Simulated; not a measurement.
# I8Ta2La2, PBE: a self-consistent calculation at fixed positions

Program: an electronic-structure code (development build), plane waves with its own PAW datasets. The cell is a known structure type with other elements put in, then strained and with its atoms displaced. It was generated, and needn't be a real material.

## Input

Lengths are in Å, energies in eV and positions fractional. Keys for the starting density, mixing and convergence are left out.

```yaml
crystal:
  lattice:
    - [-1.486617, 0.086445, 7.904466]
    - [7.092986, -0.073969, 0.072656]
    - [2.72951, 7.152881, 4.049958]
  atoms:
    - { symbol: I, position: [0.840023, 0.614346, 0.855723] }
    - { symbol: I, position: [0.304335, 0.023505, 0.811207] }
    - { symbol: I, position: [0.080935, 0.312473, 0.153728] }
    - { symbol: I, position: [0.737528, 0.069368, 0.151499] }
    - { symbol: Ta, position: [0.819278, 0.631389, 0.296841] }
    - { symbol: Ta, position: [0.168273, 0.398927, 0.700225] }
    - { symbol: La, position: [0.513364, 0.739021, 0.026471] }
    - { symbol: La, position: [0.521525, 0.279635, 0.967164] }
    - { symbol: I, position: [0.351782, 0.367372, 0.383386] }
    - { symbol: I, position: [0.199342, 0.80024, 0.356451] }
    - { symbol: I, position: [0.554325, 0.649598, 0.594133] }
    - { symbol: I, position: [0.815735, 0.209101, 0.622738] }
kpoints:
  mp_grid: { grid: [3, 3, 3], shift: [0.5, 0.0, 0.0] }
magnetization:
  spin_polarized: false
scf:
  occupations: { method: fermi_dirac }
  lower_state_search: "off"
hamiltonian:
  pseudopotentials: { kind: paw }
  xc: pbe
basis:
  ecutwfc: 420
```

## Result

- Free energy: -92467.0909 eV per cell, -7705.5909 eV per atom (its zero depends on the PAW datasets)
- Energy extrapolated to zero smearing: -92466.8014 eV per cell
- Valence electrons: 184
- k-points at the start of the run: 14
- Spin: not polarised

Electrons near each atom are the smooth valence density's integral over a sphere (radii in Å: I 1.40, Ta 1.40, La 1.40). The spheres may overlap, only waves up to 11 Å⁻¹ are summed, and the values aren't ionic charges.

| Atom | Electrons |
|---|---|
| I 1 | 15.27 |
| I 2 | 15.11 |
| I 3 | 15.10 |
| I 4 | 15.14 |
| Ta 5 | 10.84 |
| Ta 6 | 10.91 |
| La 7 | 8.33 |
| La 8 | 8.37 |
| I 9 | 15.22 |
| I 10 | 15.09 |
| I 11 | 15.18 |
| I 12 | 15.10 |

Long-wave Fourier components of the smooth valence density, as its integral over the cell times exp(-iG·r), in electrons:

| h k l | d, Å | Re | Im |
|---|---|---|---|
| 0 0 1 | 7.145 | -1.04 | -1.61 |
| 1 0 1 | 6.979 | -2.72 | 3.63 |
| 1 0 0 | 6.875 | -4.64 | 0.94 |
| 0 1 0 | 6.317 | -17.2 | -10.0 |
| 0 1 1 | 6.232 | 16.8 | -8.73 |
| 1 -1 0 | 5.760 | 4.24 | 9.02 |
| 1 1 1 | 4.836 | 0.48 | -10.5 |
| 1 -1 1 | 4.545 | 5.58 | -8.08 |
| 1 -1 -1 | 4.426 | -20.2 | -6.49 |
| 1 0 2 | 4.114 | 6.08 | 4.19 |
| 1 0 -1 | 4.050 | 7.34 | 17.9 |
| 1 1 0 | 4.007 | -11.2 | -11.5 |
| 1 1 2 | 4.003 | 11.2 | -12.3 |
| 0 1 -1 | 3.967 | 11.9 | -3.87 |

This state isn't known to be the ground state.
